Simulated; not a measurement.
# Mg2N4Be3, r2SCAN: a self-consistent calculation at fixed positions

Program: an electronic-structure code (development build), plane waves with its own PAW datasets. The cell is a crystal's, with a point defect. It was generated, and needn't be a real material.

## Input

Lengths are in Å, energies in eV and positions fractional. Keys for the starting density, mixing and convergence are left out.

```yaml
crystal:
  lattice:
    - [4.418882, 2.497419, -0.013482]
    - [-1.479569, 2.508864, 0.048441]
    - [-0.053305, 0.065525, 5.107727]
  atoms:
    - { symbol: Mg, position: [0.001608, 0.00122, 0.002958] }
    - { symbol: Mg, position: [0.485111, 0.548861, 0.023652] }
    - { symbol: "N", position: [0.163636, 0.540207, 0.292113] }
    - { symbol: "N", position: [0.697483, 0.99293, 0.259509] }
    - { symbol: "N", position: [0.320316, 0.023232, 0.704791] }
    - { symbol: "N", position: [0.82983, 0.501881, 0.714183] }
    - { symbol: Be, position: [0.66771, 0.997109, 0.621729] }
    - { symbol: Be, position: [0.297623, 0.987816, 0.411755] }
    - { symbol: Be, position: [0.846078, 0.505847, 0.374334] }
kpoints:
  mp_grid: { grid: [4, 6, 4], shift: [0.5, 0.0, 0.5] }
magnetization:
  spin_polarized: false
scf:
  occupations: { method: cold, width: 0.0511 }
  lower_state_search: "off"
hamiltonian:
  pseudopotentials: { kind: paw }
  xc: r2scan
basis:
  ecutwfc: 500
```

## Result

- Free energy: -5677.5286 eV per cell, -630.8365 eV per atom (its zero depends on the PAW datasets)
- Energy extrapolated to zero smearing: -5677.5278 eV per cell
- Valence electrons: 46
- k-points at the start of the run: 48
- Spin: not polarised

Electrons near each atom are the smooth valence density's integral over a sphere (radii in Å: Mg 1.40, N 1.02, Be 1.31). The spheres may overlap, only waves up to 11 Å⁻¹ are summed, and the values aren't ionic charges.

| Atom | Electrons |
|---|---|
| Mg 1 | 9.67 |
| Mg 2 | 9.53 |
| N 3 | 5.11 |
| N 4 | 5.11 |
| N 5 | 4.84 |
| N 6 | 4.97 |
| Be 7 | 3.46 |
| Be 8 | 4.02 |
| Be 9 | 3.96 |

Long-wave Fourier components of the smooth valence density, as its integral over the cell times exp(-iG·r), in electrons:

| h k l | d, Å | Re | Im |
|---|---|---|---|
| 0 0 1 | 5.106 | 10.4 | -2.36 |
| 1 0 0 | 5.075 | 0.93 | 0.37 |
| 1 0 -1 | 3.608 | -0.09 | -0.26 |
| 1 0 1 | 3.591 | -0.19 | -0.12 |
| 0 1 0 | 2.911 | 0.92 | 2.76 |
| 0 1 1 | 2.565 | 2.12 | 2.67 |
| 0 0 2 | 2.553 | 2.25 | -2.91 |
| 1 -1 0 | 2.545 | 6.85 | 1.82 |
| 2 0 0 | 2.537 | 5.13 | 1.55 |
| 1 1 0 | 2.505 | 7.52 | -1.19 |
| 0 1 -1 | 2.494 | -1.05 | 0.90 |
| 1 -1 -1 | 2.307 | 4.27 | 3.44 |
| 1 0 -2 | 2.285 | -0.90 | -3.83 |
| 2 0 -1 | 2.277 | 21.1 | 1.13 |

This state isn't known to be the ground state.
